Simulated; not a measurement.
# H2Br2, r2SCAN: a self-consistent calculation at fixed positions

Program: an electronic-structure code (development build), plane waves with its own PAW datasets. The cell is disordered. It was generated, and needn't be a real material.

## Input

Lengths are in Å, energies in eV and positions fractional. Keys for the starting density, mixing and convergence are left out.

```yaml
crystal:
  lattice:
    - [4.921697, 0.131265, -0.816453]
    - [0.41303, 4.622405, -0.266975]
    - [0.471794, 0.338743, 4.697303]
  atoms:
    - { symbol: H, position: [0.226542, 0.710498, 0.018737] }
    - { symbol: H, position: [0.773962, 0.918075, 0.263646] }
    - { symbol: Br, position: [0.75241, 0.431454, 0.917431] }
    - { symbol: Br, position: [0.261805, 0.122541, 0.458927] }
kpoints:
  mp_grid: { grid: [4, 4, 4], shift: [0.5, 0.5, 0.0] }
magnetization:
  spin_polarized: false
scf:
  occupations: { method: fermi_dirac, width: 0.0162 }
  lower_state_search: "off"
hamiltonian:
  pseudopotentials: { kind: paw }
  xc: r2scan
basis:
  ecutwfc: 500
```

## Result

- Free energy: -5612.0005 eV per cell, -1403.0001 eV per atom (its zero depends on the PAW datasets)
- Energy extrapolated to zero smearing: -5612.0005 eV per cell
- Valence electrons: 16
- k-points at the start of the run: 32
- Spin: not polarised

Electrons near each atom are the smooth valence density's integral over a sphere (radii in Å: H 0.66, Br 1.40). The spheres may overlap, only waves up to 11 Å⁻¹ are summed, and the values aren't ionic charges.

| Atom | Electrons |
|---|---|
| H 1 | 0.32 |
| H 2 | 0.32 |
| Br 3 | 5.77 |
| Br 4 | 5.78 |

Long-wave Fourier components of the smooth valence density, as its integral over the cell times exp(-iG·r), in electrons:

| h k l | d, Å | Re | Im |
|---|---|---|---|
| 1 0 0 | 4.942 | -0.11 | 0.00 |
| 0 0 1 | 4.722 | 0.12 | 0.37 |
| 0 1 0 | 4.611 | -0.49 | -4.30 |
| 1 1 0 | 3.603 | -0.96 | -5.20 |
| 1 0 -1 | 3.531 | 2.62 | 6.06 |
| 0 1 1 | 3.351 | -4.78 | -1.04 |
| 1 0 1 | 3.307 | -1.69 | 5.51 |
| 0 1 -1 | 3.249 | -5.20 | 3.83 |
| 1 -1 0 | 3.179 | 0.45 | -4.73 |
| 1 1 -1 | 2.898 | 2.00 | -1.36 |
| 1 1 1 | 2.833 | 4.15 | 0.82 |
| 1 -1 -1 | 2.718 | -3.49 | 0.96 |
| 1 -1 1 | 2.563 | -1.49 | -0.96 |
| 2 0 0 | 2.471 | -4.17 | 0.32 |

This state isn't known to be the ground state.
